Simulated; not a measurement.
# O6V2Cu2, PBE +U: a self-consistent calculation at fixed positions

Program: an electronic-structure code (development build), plane waves with its own PAW datasets. The cell matches entry 1526340 of the Crystallography Open Database, at 0.976 times its volume per atom.

## Input

Lengths are in Å, energies in eV and positions fractional. Keys for the starting density, mixing and convergence are left out.

```yaml
crystal:
  lattice:
    - [2.53799319, 1.13757022, 4.09706428]
    - [2.35525815, 4.81406616, 0.0]
    - [7.31223858, -1.13757022, -4.09706428]
  atoms:
    - { symbol: O, position: [0.16315, 0.2248, 0.19145] }
    - { symbol: O, position: [0.66315, 0.2248, 0.69145] }
    - { symbol: V, position: [0.03035, 0.9368, 0.17835] }
    - { symbol: V, position: [0.53035, 0.9368, 0.67835] }
    - { symbol: O, position: [0.287, 0.7636, 0.7242] }
    - { symbol: O, position: [0.787, 0.7636, 0.2242] }
    - { symbol: O, position: [0.24035, 0.7679, 0.03305] }
    - { symbol: O, position: [0.74035, 0.7679, 0.53305] }
    - { symbol: Cu, position: [0.2913, 0.429, 0.9301] }
    - { symbol: Cu, position: [0.7913, 0.429, 0.4301] }
kpoints:
  mp_grid: { grid: [4, 4, 3], shift: [0.0, 0.0, 0.0] }
magnetization:
  spin_polarized: true
scf:
  occupations: { method: fermi_dirac, width: 0.0181 }
hamiltonian:
  pseudopotentials: { kind: paw }
  xc: pbe
  hubbard:
    projectors: all-electron-ortho-atomic
    sites:
      - { species: Cu, l: d, u_eff: 4.11 }
      - { species: V, l: d, u_eff: 1.41 }
basis:
  ecutwfc: 420
```

## Result

- Free energy: -22467.3762 eV per cell, -2246.7376 eV per atom (its zero depends on the PAW datasets)
- Energy extrapolated to zero smearing: -22467.3762 eV per cell
- Valence electrons: 100
- k-points at the start of the run: 26
- Spin: collinear, with every site's spin moment under 0.01 μB

Electrons near each atom are the smooth valence density's integral over a sphere (radii in Å: O 0.95, V 1.40, Cu 1.40). The spheres may overlap, only waves up to 11 Å⁻¹ are summed, and the values aren't ionic charges.

| Atom | Electrons |
|---|---|
| O 1 | 5.43 |
| O 2 | 5.43 |
| V 3 | 12.81 |
| V 4 | 12.81 |
| O 5 | 5.53 |
| O 6 | 5.53 |
| O 7 | 5.54 |
| O 8 | 5.54 |
| Cu 9 | 18.06 |
| Cu 10 | 18.06 |

Long-wave Fourier components of the smooth valence density, as the integral over the cell of the density times exp(-iG·r), in electrons:

| h k l | d, Å | Re | Im |
|---|---|---|---|
| 0 1 0 | 4.639 | -7.46 | 4.28 |
| 1 0 -1 | 4.097 | -5.83 | -13.6 |
| 0 0 2 | 4.058 | 0.54 | -4.99 |
| 1 1 1 | 4.057 | -4.80 | 23.8 |
| 1 0 1 | 3.717 | 12.9 | -67.6 |
| 0 1 2 | 3.598 | -12.7 | -42.3 |
| 1 1 -1 | 3.583 | 20.6 | 30.8 |
| 1 -1 -1 | 2.730 | 33.4 | 32.3 |
| 0 1 -2 | 2.700 | -40.2 | 26.4 |
| 1 2 1 | 2.653 | 34.6 | -3.09 |
| 2 1 0 | 2.474 | 29.3 | -13.4 |
| 1 1 3 | 2.461 | -26.4 | -8.54 |
| 1 0 -3 | 2.438 | -36.2 | -6.96 |
| 1 -1 1 | 2.377 | 2.67 | -1.41 |

This state isn't known to be the ground state.
